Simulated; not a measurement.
# Ni2TiIn, PBE: a self-consistent calculation at fixed positions

Program: an electronic-structure code (development build), plane waves with its own PAW datasets. The cell is a known structure type with other elements put in, at an estimated volume. It was generated, and needn't be a real material.

## Input

Lengths are in Å, energies in eV and positions fractional. Keys for the starting density, mixing and convergence are left out.

```yaml
crystal:
  lattice:
    - [0.0, 3.050042, 3.050042]
    - [3.050042, 0.0, 3.050042]
    - [3.050042, 3.050042, 0.0]
  atoms:
    - { symbol: Ni, position: [0.25, 0.25, 0.25] }
    - { symbol: Ni, position: [0.75, 0.75, 0.75] }
    - { symbol: Ti, position: [0.5, 0.5, 0.5] }
    - { symbol: In, position: [0.0, 0.0, 0.0] }
kpoints:
  mp_grid: { grid: [5, 5, 5], shift: [0.0, 0.0, 0.0] }
magnetization:
  spin_polarized: false
scf:
  occupations: { method: fermi_dirac }
  lower_state_search: "off"
hamiltonian:
  pseudopotentials: { kind: paw }
  xc: pbe
basis:
  ecutwfc: 420
```

## Result

- Free energy: -19778.3797 eV per cell, -4944.5949 eV per atom (its zero depends on the PAW datasets)
- Energy extrapolated to zero smearing: -19778.3198 eV per cell
- Valence electrons: 61
- k-points at the start of the run: 10
- Spin: not polarised

Electrons near each atom are the smooth valence density's integral over a sphere (radii in Å: Ni 1.38, Ti 1.40, In 1.40). The spheres may overlap, only waves up to 11 Å⁻¹ are summed, and the values aren't ionic charges.

| Atom | Electrons |
|---|---|
| Ni 1 | 17.73 |
| Ni 2 | 17.73 |
| Ti 3 | 11.01 |
| In 4 | 11.89 |

Long-wave Fourier components of the smooth valence density, as its integral over the cell times exp(-iG·r), in electrons:

| h k l | d, Å | Re | Im |
|---|---|---|---|
| 0 0 1 | 3.522 | 0.44 | 0.00 |
| 0 1 0 | 3.522 | 0.44 | 0.00 |
| 1 0 0 | 3.522 | 0.44 | 0.00 |
| 1 1 1 | 3.522 | 0.44 | 0.00 |
| 0 1 1 | 3.050 | -12.5 | 0.00 |
| 1 0 1 | 3.050 | -12.5 | 0.00 |
| 1 1 0 | 3.050 | -12.5 | 0.00 |
| 0 1 -1 | 2.157 | 32.7 | 0.00 |
| 1 0 -1 | 2.157 | 32.7 | 0.00 |
| 1 1 2 | 2.157 | 32.7 | 0.00 |
| 1 2 1 | 2.157 | 32.7 | 0.00 |
| 1 -1 0 | 2.157 | 32.7 | 0.00 |
| 2 1 1 | 2.157 | 32.7 | 0.00 |
| 0 1 2 | 1.839 | -0.12 | 0.00 |

This state isn't known to be the ground state.
